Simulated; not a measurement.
# CoAs5Zr, r2SCAN: a self-consistent calculation at fixed positions

Program: an electronic-structure code (development build), plane waves with its own PAW datasets. The cell is a known structure type with other elements put in, at an estimated volume. It was generated, and needn't be a real material.

## Input

Lengths are in Å, energies in eV and positions fractional. Keys for the starting density, mixing and convergence are left out.

```yaml
crystal:
  lattice:
    - [4.335634, 0.0, 0.0]
    - [0.0, 4.335634, 0.0]
    - [0.0, 0.0, 6.886531]
  atoms:
    - { symbol: Co, position: [0.0, 0.0, 0.5] }
    - { symbol: As, position: [0.5, 0.5, 0.0] }
    - { symbol: Zr, position: [0.0, 0.0, 0.0] }
    - { symbol: As, position: [0.0, 0.5, 0.3082] }
    - { symbol: As, position: [0.5, 0.0, 0.3082] }
    - { symbol: As, position: [0.0, 0.5, 0.6918] }
    - { symbol: As, position: [0.5, 0.0, 0.6918] }
kpoints:
  mp_grid: { grid: [4, 4, 3], shift: [0.0, 0.0, 0.0] }
magnetization:
  spin_polarized: false
scf:
  occupations: { method: tetrahedron }
  lower_state_search: "off"
hamiltonian:
  pseudopotentials: { kind: paw }
  xc: r2scan
basis:
  ecutwfc: 500
```

## Result

- Free energy: -33648.1896 eV per cell, -4806.8842 eV per atom (its zero depends on the PAW datasets)
- Valence electrons: 104
- k-points at the start of the run: 12
- Spin: not polarised

Electrons near each atom are the smooth valence density's integral over a sphere (radii in Å: Co 1.39, As 1.40, Zr 1.40). The spheres may overlap, only waves up to 11 Å⁻¹ are summed, and the values aren't ionic charges.

| Atom | Electrons |
|---|---|
| Co 1 | 16.86 |
| As 2 | 13.92 |
| Zr 3 | 9.80 |
| As 4 | 14.02 |
| As 5 | 14.02 |
| As 6 | 14.02 |
| As 7 | 14.02 |

Long-wave Fourier components of the smooth valence density, as its integral over the cell times exp(-iG·r), in electrons:

| h k l | d, Å | Re | Im |
|---|---|---|---|
| 0 0 1 | 6.886 | -11.7 | 0.00 |
| 0 1 0 | 4.336 | 10.6 | 0.00 |
| 1 0 0 | 4.336 | 10.6 | 0.00 |
| 0 1 1 | 3.669 | -17.9 | 0.00 |
| 0 1 -1 | 3.669 | -17.9 | 0.00 |
| 1 0 1 | 3.669 | -17.9 | 0.00 |
| 1 0 -1 | 3.669 | -17.9 | 0.00 |
| 0 0 2 | 3.443 | -1.37 | 0.00 |
| 1 1 0 | 3.066 | -11.8 | 0.00 |
| 1 -1 0 | 3.066 | -11.8 | 0.00 |
| 1 1 1 | 2.801 | 16.3 | 0.00 |
| 1 1 -1 | 2.801 | 16.3 | 0.00 |
| 1 -1 1 | 2.801 | 16.3 | 0.00 |
| 1 -1 -1 | 2.801 | 16.3 | 0.00 |

This state isn't known to be the ground state.
